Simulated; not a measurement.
# Sc2F6P, a composed functional: a self-consistent calculation at fixed positions

Program: an electronic-structure code (development build), plane waves with its own PAW datasets. The cell is a crystal's, with a point defect. It was generated, and needn't be a real material.

## Input

Lengths are in Å, energies in eV and positions fractional. Keys for the starting density, mixing and convergence are left out.

```yaml
crystal:
  lattice:
    - [2.847464, 4.986814, -0.017055]
    - [-2.861883, 4.995139, 0.043454]
    - [-0.04865, -3.313853, 4.949133]
  atoms:
    - { symbol: Sc, position: [0.006565, 0.996965, 0.02807] }
    - { symbol: Sc, position: [0.526745, 0.480897, 0.497592] }
    - { symbol: F, position: [0.844154, 0.219591, 0.768722] }
    - { symbol: F, position: [0.653509, 0.831936, 0.761735] }
    - { symbol: F, position: [0.206284, 0.705253, 0.765057] }
    - { symbol: F, position: [0.137833, 0.740835, 0.207829] }
    - { symbol: F, position: [0.33973, 0.144596, 0.256112] }
    - { symbol: F, position: [0.746962, 0.369909, 0.262548] }
    - { symbol: P, position: [0.153486, 0.279848, 0.661334] }
kpoints:
  mp_grid: { grid: [4, 4, 4], shift: [0.0, 0.0, 0.0] }
magnetization:
  spin_polarized: false
scf:
  occupations: { method: fermi_dirac, width: 0.0122 }
  lower_state_search: "off"
hamiltonian:
  pseudopotentials: { kind: paw }
  xc:
    exchange: { pbe: { weight: 1.0, kappa: 0.548, mu: 0.1093 } }
    correlation: { pbe: { weight: 1.0, beta: 0.0501 } }
basis:
  ecutwfc: 420
```

## Result

- Free energy: -9742.1435 eV per cell, -1082.4604 eV per atom (its zero depends on the PAW datasets)
- Energy extrapolated to zero smearing: -9742.1418 eV per cell
- Valence electrons: 69
- k-points at the start of the run: 36
- Spin: not polarised

Electrons near each atom are the smooth valence density's integral over a sphere (radii in Å: Sc 1.40, F 0.96, P 1.39). The spheres may overlap, only waves up to 11 Å⁻¹ are summed, and the values aren't ionic charges.

| Atom | Electrons |
|---|---|
| Sc 1 | 10.16 |
| Sc 2 | 9.50 |
| F 3 | 6.69 |
| F 4 | 6.66 |
| F 5 | 6.67 |
| F 6 | 6.71 |
| F 7 | 6.68 |
| F 8 | 6.69 |
| P 9 | 3.87 |

Long-wave Fourier components of the smooth valence density, as its integral over the cell times exp(-iG·r), in electrons:

| h k l | d, Å | Re | Im |
|---|---|---|---|
| 0 0 1 | 4.957 | 0.97 | 1.39 |
| 0 1 0 | 4.737 | 1.29 | -1.83 |
| 1 1 -1 | 4.724 | 3.16 | 4.51 |
| 1 0 0 | 4.674 | 4.20 | -0.98 |
| 1 1 0 | 4.154 | 20.4 | -1.94 |
| 1 0 -1 | 4.151 | 21.8 | -2.82 |
| 0 1 -1 | 4.087 | 21.9 | 3.37 |
| 0 1 1 | 3.006 | 6.34 | 5.43 |
| 1 1 -2 | 2.974 | 4.74 | 1.58 |
| 1 0 1 | 2.950 | 6.91 | -0.92 |
| 1 2 -1 | 2.878 | -0.94 | -4.54 |
| 2 1 -1 | 2.871 | 2.27 | -1.74 |
| 1 -1 0 | 2.854 | -0.33 | -4.56 |
| 1 0 -2 | 2.567 | 2.00 | 4.17 |

This state isn't known to be the ground state.
